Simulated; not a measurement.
# Tl2Sn2, a composed functional: a self-consistent calculation at fixed positions

Program: an electronic-structure code (development build), plane waves with its own PAW datasets. The cell is strained, with displaced atoms. It was generated, and needn't be a real material.

## Input

Lengths are in Å, energies in eV and positions fractional. Keys for the starting density, mixing and convergence are left out.

```yaml
crystal:
  lattice:
    - [5.226897, -0.138757, -0.06324]
    - [-0.138757, 4.963156, 0.002349]
    - [-0.054122, 0.00201, 4.433264]
  atoms:
    - { symbol: Tl, position: [0.494373, 0.485574, 0.002862] }
    - { symbol: Sn, position: [0.991348, 0.479963, 0.490114] }
    - { symbol: Sn, position: [0.496854, 0.994824, 0.496383] }
    - { symbol: Tl, position: [0.002353, 0.994368, 0.02176] }
kpoints:
  mp_grid: { grid: [2, 2, 3], shift: [0, 0, 0] }
magnetization:
  spin_polarized: false
scf:
  occupations: { method: fermi_dirac }
hamiltonian:
  pseudopotentials: { kind: paw }
  xc:
    exchange: pbe
    correlation: pbe
    exx: { coeff: 0.472, omega: 0.243 }
basis:
  ecutwfc: 420
```

## Result

The hybrid ran on the mesh above. Its free energy and density were then corrected to a 4×4×4 mesh, by adding the change that a PBE run showed between the two meshes.

- Free energy: -34965.0842 eV per cell, -8741.2710 eV per atom (its zero depends on the PAW datasets)
- Valence electrons: 54
- k-points at the start of the run: 8
- Spin: not polarised

Electrons near each atom are the smooth valence density's integral over a sphere (radii in Å: Tl 1.40, Sn 1.40). The spheres may overlap, only waves up to 11 Å⁻¹ are summed, and the values aren't ionic charges.

| Atom | Electrons |
|---|---|
| Tl 1 | 11.25 |
| Sn 2 | 12.04 |
| Sn 3 | 12.04 |
| Tl 4 | 11.25 |

Long-wave Fourier components of the smooth valence density, as its integral over the cell times exp(-iG·r), in electrons:

| h k l | d, Å | Re | Im |
|---|---|---|---|
| 1 0 0 | 5.220 | -0.01 | -0.13 |
| 0 1 0 | 4.958 | 0.12 | -1.57 |
| 0 0 1 | 4.432 | -2.25 | -2.37 |
| 1 -1 0 | 3.697 | -2.17 | -0.09 |
| 1 1 0 | 3.501 | -2.09 | -0.94 |
| 1 0 -1 | 3.420 | -0.05 | 0.58 |
| 1 0 1 | 3.339 | -0.04 | -1.94 |
| 0 1 -1 | 3.304 | -0.08 | 0.95 |
| 0 1 1 | 3.304 | -0.16 | -0.17 |
| 1 -1 -1 | 2.863 | 28.6 | -0.99 |
| 1 -1 1 | 2.815 | 28.0 | -1.66 |
| 1 1 -1 | 2.769 | 27.5 | 3.00 |
| 1 1 1 | 2.726 | 26.8 | 2.28 |
| 2 0 0 | 2.610 | 25.9 | 1.29 |

This state isn't known to be the ground state.
